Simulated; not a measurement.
# Pt4Sb4, PBE: a self-consistent calculation at fixed positions

Program: an electronic-structure code (development build), plane waves with its own PAW datasets. The cell is strained, with displaced atoms. It was generated, and needn't be a real material.

## Input

Lengths are in Å, energies in eV and positions fractional. Keys for the starting density, mixing and convergence are left out.

```yaml
crystal:
  lattice:
    - [6.189021, 3.564404, 0.04027]
    - [-2.088662, 3.60884, -0.026384]
    - [0.044247, -0.014902, 5.585871]
  atoms:
    - { symbol: Pt, position: [0.999464, 0.989065, 0.991871] }
    - { symbol: Pt, position: [0.49689, 0.485905, 0.994847] }
    - { symbol: Pt, position: [0.996416, 0.990258, 0.501379] }
    - { symbol: Pt, position: [0.490451, 0.503974, 0.509949] }
    - { symbol: Sb, position: [0.179361, 0.497738, 0.250736] }
    - { symbol: Sb, position: [0.670348, 0.996168, 0.255479] }
    - { symbol: Sb, position: [0.334341, 0.005126, 0.752393] }
    - { symbol: Sb, position: [0.83897, 0.498236, 0.747361] }
kpoints:
  mp_grid: { grid: [3, 4, 3], shift: [0.0, 0.0, 0.5] }
magnetization:
  spin_polarized: false
scf:
  occupations: { method: fermi_dirac }
  lower_state_search: "off"
hamiltonian:
  pseudopotentials: { kind: paw }
  xc: pbe
basis:
  ecutwfc: 420
```

## Result

- Free energy: -76032.8909 eV per cell, -9504.1114 eV per atom (its zero depends on the PAW datasets)
- Energy extrapolated to zero smearing: -76032.8049 eV per cell
- Valence electrons: 132
- k-points at the start of the run: 19
- Spin: not polarised

Electrons near each atom are the smooth valence density's integral over a sphere (radii in Å: Pt 1.40, Sb 1.40). The spheres may overlap, only waves up to 11 Å⁻¹ are summed, and the values aren't ionic charges.

| Atom | Electrons |
|---|---|
| Pt 1 | 17.11 |
| Pt 2 | 17.13 |
| Pt 3 | 17.12 |
| Pt 4 | 17.14 |
| Sb 5 | 13.15 |
| Sb 6 | 13.12 |
| Sb 7 | 13.19 |
| Sb 8 | 13.16 |

Long-wave Fourier components of the smooth valence density, as its integral over the cell times exp(-iG·r), in electrons:

| h k l | d, Å | Re | Im |
|---|---|---|---|
| 1 0 0 | 7.142 | -0.31 | -1.42 |
| 0 0 1 | 5.585 | -0.50 | 2.39 |
| 1 0 1 | 4.424 | -0.15 | 0.05 |
| 1 0 -1 | 4.376 | -0.01 | -0.66 |
| 0 1 0 | 4.169 | -0.01 | 0.54 |
| 1 -1 0 | 3.604 | 31.0 | -0.31 |
| 1 1 0 | 3.598 | 29.9 | 4.42 |
| 2 0 0 | 3.571 | 28.8 | 4.20 |
| 0 1 -1 | 3.361 | -0.45 | -0.88 |
| 0 1 1 | 3.321 | 0.49 | -1.68 |
| 1 -1 1 | 3.051 | 31.7 | -1.87 |
| 1 1 -1 | 3.032 | -30.6 | -0.33 |
| 2 0 1 | 3.024 | -29.9 | 2.81 |
| 1 1 1 | 3.017 | 30.7 | 1.11 |

This state isn't known to be the ground state.
